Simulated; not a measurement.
# RhLa, a composed functional: a self-consistent calculation at fixed positions

Program: an electronic-structure code (development build), plane waves with its own PAW datasets. The cell is a known structure type with other elements put in, then strained and with its atoms displaced. It was generated, and needn't be a real material.

## Input

Lengths are in Å, energies in eV and positions fractional. Keys for the starting density, mixing and convergence are left out.

```yaml
crystal:
  lattice:
    - [3.617803, -0.090064, -0.026519]
    - [-0.090064, 3.550943, 0.084544]
    - [-0.026519, 0.084544, 3.712432]
  atoms:
    - { symbol: Rh, position: [0.43317, 0.473144, 0.532055] }
    - { symbol: La, position: [0.942441, 0.033244, 0.965359] }
kpoints:
  mp_grid: { grid: [5, 5, 5], shift: [0.0, 0.0, 0.5] }
magnetization:
  spin_polarized: false
scf:
  occupations: { method: cold, width: 0.1128 }
  lower_state_search: "off"
hamiltonian:
  pseudopotentials: { kind: paw }
  xc: { exchange: { b88: 0.81, slater: 0.19 }, correlation: lda }
basis:
  ecutwfc: 420
```

## Result

- Free energy: -12724.6334 eV per cell, -6362.3167 eV per atom (its zero depends on the PAW datasets)
- Energy extrapolated to zero smearing: -12724.6340 eV per cell
- Valence electrons: 28
- k-points at the start of the run: 63
- Spin: not polarised

Electrons near each atom are the smooth valence density's integral over a sphere (radii in Å: Rh 1.40, La 1.40). The spheres may overlap, only waves up to 11 Å⁻¹ are summed, and the values aren't ionic charges.

| Atom | Electrons |
|---|---|
| Rh 1 | 16.27 |
| La 2 | 8.36 |

Long-wave Fourier components of the smooth valence density, as its integral over the cell times exp(-iG·r), in electrons:

| h k l | d, Å | Re | Im |
|---|---|---|---|
| 0 0 1 | 3.709 | -6.97 | 3.76 |
| 1 0 0 | 3.614 | -6.34 | -3.18 |
| 0 1 0 | 3.545 | -6.97 | -3.17 |
| 0 1 1 | 2.624 | 12.6 | -0.29 |
| 1 0 -1 | 2.605 | 10.7 | 5.95 |
| 1 -1 0 | 2.596 | 11.7 | 3.97 |
| 1 0 1 | 2.572 | 11.6 | 3.64 |
| 0 1 -1 | 2.506 | 11.0 | 2.13 |
| 1 1 0 | 2.470 | 10.1 | 5.36 |
| 1 -1 -1 | 2.171 | -4.89 | -2.60 |
| 1 -1 1 | 2.085 | -5.83 | 0.88 |
| 1 1 1 | 2.078 | -4.92 | -2.04 |
| 1 1 -1 | 2.034 | -3.19 | -4.93 |
| 0 0 2 | 1.855 | 6.27 | -1.89 |

This state isn't known to be the ground state.
